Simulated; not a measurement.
# BiAgCs2Br6, PBE: a self-consistent calculation at fixed positions

Program: an electronic-structure code (development build), plane waves with its own PAW datasets. The cell is strained, with displaced atoms. It was generated, and needn't be a real material.

## Input

Lengths are in Å, energies in eV and positions fractional. Keys for the starting density, mixing and convergence are left out.

```yaml
crystal:
  lattice:
    - [0.027187, 5.626761, 5.631731]
    - [5.639118, 0.020666, 5.638252]
    - [5.64251, 5.636674, 0.017275]
  atoms:
    - { symbol: Bi, position: [0.031306, 0.984077, 0.968637] }
    - { symbol: Ag, position: [0.478085, 0.498518, 0.502825] }
    - { symbol: Cs, position: [0.26773, 0.247374, 0.258092] }
    - { symbol: Cs, position: [0.69091, 0.741434, 0.796655] }
    - { symbol: Br, position: [0.249937, 0.749465, 0.20188] }
    - { symbol: Br, position: [0.229418, 0.768494, 0.784389] }
    - { symbol: Br, position: [0.748216, 0.253093, 0.723089] }
    - { symbol: Br, position: [0.714954, 0.272888, 0.294655] }
    - { symbol: Br, position: [0.265344, 0.213155, 0.771658] }
    - { symbol: Br, position: [0.774989, 0.781607, 0.154631] }
kpoints:
  mp_grid: { grid: [3, 3, 3], shift: [0.5, 0.0, 0.0] }
magnetization:
  spin_polarized: false
scf:
  occupations: { method: methfessel_paxton, width: 0.0356 }
  lower_state_search: "off"
hamiltonian:
  pseudopotentials: { kind: paw }
  xc: pbe
basis:
  ecutwfc: 420
```

## Result

- Free energy: -48035.7154 eV per cell, -4803.5715 eV per atom (its zero depends on the PAW datasets)
- Energy extrapolated to zero smearing: -48035.7154 eV per cell
- Valence electrons: 94
- k-points at the start of the run: 14
- Spin: not polarised

Electrons near each atom are the smooth valence density's integral over a sphere (radii in Å: Bi 1.40, Ag 1.40, Cs 1.40, Br 1.40). The spheres may overlap, only waves up to 11 Å⁻¹ are summed, and the values aren't ionic charges.

| Atom | Electrons |
|---|---|
| Bi 1 | 13.07 |
| Ag 2 | 17.96 |
| Cs 3 | 6.67 |
| Cs 4 | 6.69 |
| Br 5 | 6.19 |
| Br 6 | 6.38 |
| Br 7 | 6.09 |
| Br 8 | 6.15 |
| Br 9 | 6.17 |
| Br 10 | 6.16 |

Long-wave Fourier components of the smooth valence density, as its integral over the cell times exp(-iG·r), in electrons:

| h k l | d, Å | Re | Im |
|---|---|---|---|
| 1 1 1 | 6.520 | -3.22 | -1.04 |
| 0 0 1 | 6.494 | 1.32 | 3.64 |
| 0 1 0 | 6.488 | -2.70 | 0.91 |
| 1 0 0 | 6.478 | -8.15 | -5.04 |
| 0 1 1 | 5.627 | 26.9 | 14.4 |
| 1 1 0 | 5.626 | 27.8 | 0.92 |
| 1 0 1 | 5.621 | 26.7 | 0.16 |
| 1 1 2 | 3.988 | 25.2 | 5.45 |
| 1 2 1 | 3.987 | 25.3 | 7.83 |
| 2 1 1 | 3.980 | 24.3 | 1.80 |
| 0 1 -1 | 3.973 | 26.8 | 5.91 |
| 1 0 -1 | 3.970 | 25.2 | -1.60 |
| 1 -1 0 | 3.966 | 24.7 | -4.04 |
| 1 2 2 | 3.402 | -6.25 | 1.46 |

This state isn't known to be the ground state.
